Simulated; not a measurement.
# Mn2As2Zn, r2SCAN +U with spin-orbit coupling: a self-consistent calculation at fixed positions

Program: an electronic-structure code (development build), plane waves with its own PAW datasets. The cell matches entry 1536588 of the Crystallography Open Database, at 1.012 times its volume per atom.

## Input

Lengths are in Å, energies in eV and positions fractional. Keys for the starting density, mixing and convergence are left out.

```yaml
crystal:
  lattice:
    - [4.115007, 0.0, 0.0]
    - [-2.057503, 3.563702, 0.0]
    - [0.0, 0.0, 6.597664]
  atoms:
    - { symbol: Mn, position: [0.3333, 0.6667, 0.36944], spin: 4.5, spin_axis: [0.0, 0.0, 1.0] }
    - { symbol: Mn, position: [0.6667, 0.3333, 0.63056], spin: -4.5, spin_axis: [0.0, 0.0, 1.0] }
    - { symbol: As, position: [0.3333, 0.6667, 0.76793] }
    - { symbol: As, position: [0.6667, 0.3333, 0.23207] }
    - { symbol: Zn, position: [0.0, 0.0, 0.0] }
kpoints:
  mp_grid: { grid: [5, 5, 3], shift: [0.0, 0.0, 0.0] }
magnetization:
  noncollinear: true
  spin_orbit: true
scf:
  occupations: { method: fermi_dirac, width: 0.102 }
hamiltonian:
  pseudopotentials: { kind: paw_fr }
  xc: r2scan
  hubbard:
    projectors: all-electron-ortho-atomic
    sites: [{ species: Mn, l: d, u_eff: 2.85 }]
basis:
  ecutwfc: 500
```

## Result

- Free energy: -20851.8864 eV per cell, -4170.3773 eV per atom (its zero depends on the PAW datasets)
- Energy extrapolated to zero smearing: -20851.8732 eV per cell
- Valence electrons: 72
- k-points at the start of the run: 40
- Spin: spinor wavefunctions
- Total spin moment of the cell: about (0.0, 0.0, 0.0) μB

Electrons near each atom are the smooth valence density's integral over a sphere (radii in Å: Mn 1.40, As 1.40, Zn 1.40). The spheres may overlap, only waves up to 11 Å⁻¹ are summed, and the values aren't ionic charges. The spin moments are the program's own, under a smooth weight round each atom that overlaps its neighbours', so an atom can show some of a neighbour's spin and they needn't add up to the total.

| Atom | Electrons | Spin moment (x, y, z), μB |
|---|---|---|
| Mn 1 | 14.08 | 0.00, 0.00, 4.11 |
| Mn 2 | 14.08 | 0.00, 0.00, -4.11 |
| As 3 | 14.29 | 0.00, 0.00, -0.04 |
| As 4 | 14.29 | 0.00, 0.00, 0.04 |
| Zn 5 | 10.90 | 0.00, 0.00, 0.00 |

Eigenvalues of the Hubbard occupation matrices (spin and orbital together):

- Mn 1 3d: 0.06 0.06 0.09 0.09 0.10 0.98 0.98 0.99 0.99 0.99
- Mn 2 3d: 0.06 0.06 0.09 0.09 0.10 0.98 0.98 0.99 0.99 0.99

Long-wave Fourier components of the smooth valence density, as its integral over the cell times exp(-iG·r), in electrons:

| h k l | d, Å | Re | Im |
|---|---|---|---|
| 0 0 1 | 6.598 | -4.58 | 0.00 |
| 0 1 0 | 3.564 | -13.4 | 0.00 |
| 1 0 0 | 3.564 | -13.4 | 0.00 |
| 1 -1 0 | 3.564 | -13.4 | 0.00 |
| 0 0 2 | 3.299 | -13.6 | 0.00 |
| 0 1 1 | 3.135 | 10.1 | 0.00 |
| 0 1 -1 | 3.135 | 19.2 | 0.00 |
| 1 0 1 | 3.135 | 19.2 | 0.00 |
| 1 0 -1 | 3.135 | 10.1 | 0.00 |
| 1 -1 1 | 3.135 | 10.1 | 0.00 |
| 1 -1 -1 | 3.135 | 19.2 | 0.00 |
| 0 1 2 | 2.421 | -2.35 | 0.00 |
| 0 1 -2 | 2.421 | 35.0 | 0.00 |
| 1 0 2 | 2.421 | 35.0 | 0.00 |

This state isn't known to be the ground state.
